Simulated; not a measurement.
# Nb2O6H2, PBE: a self-consistent calculation at fixed positions

Program: an electronic-structure code (development build), plane waves with its own PAW datasets. The cell is a known structure type with other elements put in, at an estimated volume. It was generated, and needn't be a real material.

## Input

Lengths are in Å, energies in eV and positions fractional. Keys for the starting density, mixing and convergence are left out.

```yaml
crystal:
  lattice:
    - [4.90511122, 0.0, 0.0]
    - [-2.4525561, 4.24795947, 0.0]
    - [-2.4525561, 1.41598287, 4.40276516]
  atoms:
    - { symbol: Nb, position: [0.0, 0.0, 0.0] }
    - { symbol: Nb, position: [0.5, 0.5, 0.5] }
    - { symbol: O, position: [0.1036, 0.306, 0.1581] }
    - { symbol: O, position: [0.694, 0.6395, 0.1581] }
    - { symbol: O, position: [0.3605, 0.8964, 0.1581] }
    - { symbol: O, position: [0.194, 0.3964, 0.6581] }
    - { symbol: O, position: [0.8605, 0.806, 0.6581] }
    - { symbol: O, position: [0.6036, 0.1395, 0.6581] }
    - { symbol: H, position: [0.225, 0.775, 0.675] }
    - { symbol: H, position: [0.725, 0.275, 0.175] }
kpoints:
  mp_grid: { grid: [5, 5, 4], shift: [0.0, 0.0, 0.0] }
magnetization:
  spin_polarized: false
scf:
  occupations: { method: fermi_dirac }
hamiltonian:
  pseudopotentials: { kind: paw }
  xc: pbe
basis:
  ecutwfc: 420
```

## Result

- Free energy: -12540.5010 eV per cell, -1254.0501 eV per atom (its zero depends on the PAW datasets)
- Energy extrapolated to zero smearing: -12540.5010 eV per cell
- Valence electrons: 64
- k-points at the start of the run: 33
- Spin: not polarised

Electrons near each atom are the smooth valence density's integral over a sphere (radii in Å: Nb 1.40, O 0.95, H 0.66). The spheres may overlap, only waves up to 11 Å⁻¹ are summed, and the values aren't ionic charges.

| Atom | Electrons |
|---|---|
| Nb 1 | 12.90 |
| Nb 2 | 12.90 |
| O 3 | 5.82 |
| O 4 | 5.82 |
| O 5 | 5.82 |
| O 6 | 5.82 |
| O 7 | 5.82 |
| O 8 | 5.82 |
| H 9 | 0.35 |
| H 10 | 0.35 |

Long-wave Fourier components of the smooth valence density, as its integral over the cell times exp(-iG·r), in electrons:

| h k l | d, Å | Re | Im |
|---|---|---|---|
| 0 1 1 | 3.573 | 17.2 | 3.54 |
| 1 0 -1 | 3.573 | 17.2 | -3.54 |
| 1 -1 0 | 3.573 | 17.2 | 3.54 |
| 0 1 -1 | 2.607 | 8.22 | 0.32 |
| 1 0 1 | 2.607 | 8.22 | -0.32 |
| 1 -1 -2 | 2.607 | 8.22 | 0.32 |
| 1 1 0 | 2.453 | 0.46 | 0.00 |
| 1 -2 -1 | 2.453 | 0.46 | 0.00 |
| 2 -1 -1 | 2.453 | 0.46 | 0.00 |
| 0 0 2 | 2.201 | 0.35 | -19.4 |
| 1 1 -1 | 2.143 | 13.4 | -8.80 |
| 2 -1 -2 | 2.143 | -13.4 | 8.80 |
| 1 1 1 | 2.143 | -13.4 | -8.80 |
| 1 -2 0 | 2.143 | -13.4 | -8.80 |

This state isn't known to be the ground state.
